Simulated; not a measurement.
# Si2S2Y2, r2SCAN: a self-consistent calculation at fixed positions

Program: an electronic-structure code (development build), plane waves with its own PAW datasets. The cell is a known structure type with other elements put in, then strained and with its atoms displaced. It was generated, and needn't be a real material.

## Input

Lengths are in Å, energies in eV and positions fractional. Keys for the starting density, mixing and convergence are left out.

```yaml
crystal:
  lattice:
    - [3.84635, -0.040735, 0.080913]
    - [-0.040735, 3.62704, 0.005751]
    - [0.183934, 0.013073, 8.608694]
  atoms:
    - { symbol: Si, position: [3.3e-05, 0.962513, 0.005601] }
    - { symbol: Si, position: [0.50456, 0.520511, 0.008322] }
    - { symbol: S, position: [0.976252, 0.489125, 0.615583] }
    - { symbol: S, position: [0.481698, 0.011725, 0.374688] }
    - { symbol: "Y", position: [0.990018, 0.487025, 0.256769] }
    - { symbol: "Y", position: [0.487655, 0.956798, 0.733609] }
kpoints:
  mp_grid: { grid: [5, 5, 2], shift: [0.5, 0.5, 0.5] }
magnetization:
  spin_polarized: false
scf:
  occupations: { method: methfessel_paxton, width: 0.1923 }
  lower_state_search: "off"
hamiltonian:
  pseudopotentials: { kind: paw }
  xc: r2scan
basis:
  ecutwfc: 500
```

## Result

- Free energy: -10816.6005 eV per cell, -1802.7668 eV per atom (its zero depends on the PAW datasets)
- Energy extrapolated to zero smearing: -10816.5997 eV per cell
- Valence electrons: 42
- k-points at the start of the run: 25
- Spin: not polarised

Electrons near each atom are the smooth valence density's integral over a sphere (radii in Å: Si 1.40, S 1.32, Y 1.40). The spheres may overlap, only waves up to 11 Å⁻¹ are summed, and the values aren't ionic charges.

| Atom | Electrons |
|---|---|
| Si 1 | 3.40 |
| Si 2 | 3.37 |
| S 3 | 5.38 |
| S 4 | 5.37 |
| Y 5 | 8.95 |
| Y 6 | 8.86 |

Long-wave Fourier components of the smooth valence density, as its integral over the cell times exp(-iG·r), in electrons:

| h k l | d, Å | Re | Im |
|---|---|---|---|
| 0 0 1 | 8.603 | -2.53 | -0.61 |
| 0 0 2 | 4.301 | -9.66 | -1.23 |
| 1 0 0 | 3.843 | 0.05 | 0.09 |
| 0 1 0 | 3.626 | -0.29 | 1.35 |
| 1 0 1 | 3.566 | 0.51 | -7.74 |
| 1 0 -1 | 3.455 | 0.03 | 7.45 |
| 0 1 1 | 3.346 | -2.32 | 7.89 |
| 0 1 -1 | 3.337 | 1.83 | -6.37 |
| 1 0 2 | 2.928 | 0.80 | -3.55 |
| 0 0 3 | 2.868 | 6.94 | 0.26 |
| 1 0 -2 | 2.807 | -0.35 | 3.46 |
| 0 1 2 | 2.778 | 0.30 | 2.75 |
| 0 1 -2 | 2.767 | -0.38 | -3.82 |
| 1 -1 0 | 2.667 | -11.8 | 0.28 |

This state isn't known to be the ground state.
